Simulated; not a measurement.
# Si2N2, a composed functional: a self-consistent calculation at fixed positions

Program: an electronic-structure code (development build), plane waves with its own PAW datasets. The cell is a known structure type with other elements put in, then strained and with its atoms displaced. It was generated, and needn't be a real material.

## Input

Lengths are in Å, energies in eV and positions fractional. Keys for the starting density, mixing and convergence are left out.

```yaml
crystal:
  lattice:
    - [1.482477, 2.643291, 0.041513]
    - [-1.578939, 2.698984, 0.018221]
    - [0.037887, 0.056099, 5.253454]
  atoms:
    - { symbol: Si, position: [0.672812, 0.653463, 0.004051] }
    - { symbol: Si, position: [0.355854, 0.316246, 0.491949] }
    - { symbol: "N", position: [0.671287, 0.699493, 0.388217] }
    - { symbol: "N", position: [0.316186, 0.322928, 0.890675] }
kpoints:
  mp_grid: { grid: [7, 7, 4], shift: [0.0, 0.5, 0.0] }
magnetization:
  spin_polarized: false
scf:
  occupations: { method: fermi_dirac }
  lower_state_search: "off"
hamiltonian:
  pseudopotentials: { kind: paw }
  xc:
    exchange: { pbe: { weight: 1.0, kappa: 0.516, mu: 0.167 } }
    correlation: pbesol
basis:
  ecutwfc: 420
```

## Result

- Free energy: -2015.4723 eV per cell, -503.8681 eV per atom (its zero depends on the PAW datasets)
- Energy extrapolated to zero smearing: -2015.4413 eV per cell
- Valence electrons: 18
- k-points at the start of the run: 99
- Spin: not polarised

Electrons near each atom are the smooth valence density's integral over a sphere (radii in Å: Si 1.40, N 1.02). The spheres may overlap, only waves up to 11 Å⁻¹ are summed, and the values aren't ionic charges.

| Atom | Electrons |
|---|---|
| Si 1 | 4.36 |
| Si 2 | 4.39 |
| N 3 | 5.11 |
| N 4 | 5.07 |

Long-wave Fourier components of the smooth valence density, as its integral over the cell times exp(-iG·r), in electrons:

| h k l | d, Å | Re | Im |
|---|---|---|---|
| 0 0 1 | 5.252 | 0.04 | -0.25 |
| 0 1 0 | 2.697 | -2.98 | 0.07 |
| 1 1 0 | 2.669 | -4.66 | 0.13 |
| 0 0 2 | 2.626 | 2.34 | 5.86 |
| 1 0 0 | 2.614 | -3.29 | -0.05 |
| 0 1 -1 | 2.402 | -3.64 | -2.99 |
| 1 1 1 | 2.401 | -2.51 | 2.53 |
| 0 1 1 | 2.397 | 2.87 | -3.39 |
| 1 0 1 | 2.363 | 3.31 | -2.96 |
| 1 1 -1 | 2.358 | 2.66 | 2.32 |
| 1 0 -1 | 2.318 | -2.82 | -3.28 |
| 1 1 2 | 1.893 | -0.55 | -2.48 |
| 0 1 -2 | 1.884 | -0.12 | 1.37 |
| 0 1 2 | 1.879 | -0.39 | -1.44 |

This state isn't known to be the ground state.
